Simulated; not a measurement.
# Ca4Zn2Si2O8, r2SCAN: a self-consistent calculation at fixed positions

Program: an electronic-structure code (development build), plane waves with its own PAW datasets. The cell is a known structure type with other elements put in, then strained and with its atoms displaced. It was generated, and needn't be a real material.

## Input

Lengths are in Å, energies in eV and positions fractional. Keys for the starting density, mixing and convergence are left out.

```yaml
crystal:
  lattice:
    - [6.914527, 0.027435, 0.075425]
    - [0.02126, 5.468386, -0.046307]
    - [0.047288, -0.04464, 5.281171]
  atoms:
    - { symbol: Ca, position: [0.727854, 0.680656, 0.997197] }
    - { symbol: Ca, position: [0.241508, 0.331164, 0.487848] }
    - { symbol: Ca, position: [0.498998, 0.163622, 0.000534] }
    - { symbol: Ca, position: [0.979973, 0.808275, 0.484526] }
    - { symbol: Zn, position: [0.009051, 0.195485, 0.015331] }
    - { symbol: Zn, position: [0.51678, 0.817719, 0.507625] }
    - { symbol: Si, position: [0.22456, 0.690197, 0.98958] }
    - { symbol: Si, position: [0.775885, 0.317896, 0.484325] }
    - { symbol: O, position: [0.72596, 0.571998, 0.432069] }
    - { symbol: O, position: [0.235356, 0.417361, 0.960232] }
    - { symbol: O, position: [0.53119, 0.129112, 0.439537] }
    - { symbol: O, position: [0.025341, 0.82601, 0.940309] }
    - { symbol: O, position: [0.933287, 0.23186, 0.334003] }
    - { symbol: O, position: [0.446287, 0.766001, 0.848291] }
    - { symbol: O, position: [0.268373, 0.680024, 0.247946] }
    - { symbol: O, position: [0.769808, 0.289706, 0.802583] }
kpoints:
  mp_grid: { grid: [3, 4, 4], shift: [0.0, 0.0, 0.5] }
magnetization:
  spin_polarized: false
scf:
  occupations: { method: fermi_dirac }
  lower_state_search: "off"
hamiltonian:
  pseudopotentials: { kind: paw }
  xc: r2scan
total_charge: -1
basis:
  ecutwfc: 500
```

## Result

- Free energy: -19758.5595 eV per cell, -1234.9100 eV per atom (its zero depends on the PAW datasets)
- Energy extrapolated to zero smearing: -19758.4352 eV per cell
- Valence electrons: 121
- k-points at the start of the run: 24
- Spin: not polarised

Electrons near each atom are the smooth valence density's integral over a sphere (radii in Å: Ca 1.40, Zn 1.40, Si 1.40, O 0.95). The spheres may overlap, only waves up to 11 Å⁻¹ are summed, and the values aren't ionic charges.

| Atom | Electrons |
|---|---|
| Ca 1 | 8.85 |
| Ca 2 | 8.73 |
| Ca 3 | 8.74 |
| Ca 4 | 8.75 |
| Zn 5 | 12.14 |
| Zn 6 | 12.31 |
| Si 7 | 9.07 |
| Si 8 | 8.30 |
| O 9 | 6.07 |
| O 10 | 6.04 |
| O 11 | 5.82 |
| O 12 | 5.93 |
| O 13 | 6.16 |
| O 14 | 5.89 |
| O 15 | 6.09 |
| O 16 | 5.87 |

Long-wave Fourier components of the smooth valence density, as its integral over the cell times exp(-iG·r), in electrons:

| h k l | d, Å | Re | Im |
|---|---|---|---|
| 1 0 0 | 6.913 | -0.18 | 1.94 |
| 0 1 0 | 5.468 | -0.22 | 0.93 |
| 0 0 1 | 5.280 | 2.64 | -3.27 |
| 1 1 0 | 4.306 | -3.98 | -7.46 |
| 1 -1 0 | 4.272 | -1.47 | 11.9 |
| 1 0 1 | 4.237 | 6.42 | -8.80 |
| 1 0 -1 | 4.156 | 12.6 | 0.53 |
| 0 1 -1 | 3.831 | 1.28 | -8.37 |
| 0 1 1 | 3.766 | -2.82 | -6.29 |
| 2 0 0 | 3.457 | 12.2 | -0.59 |
| 1 -1 1 | 3.363 | 4.98 | 1.25 |
| 1 1 -1 | 3.338 | 6.24 | 0.38 |
| 1 1 1 | 3.335 | 8.37 | 0.47 |
| 1 -1 -1 | 3.280 | 1.82 | 2.09 |

This state isn't known to be the ground state.
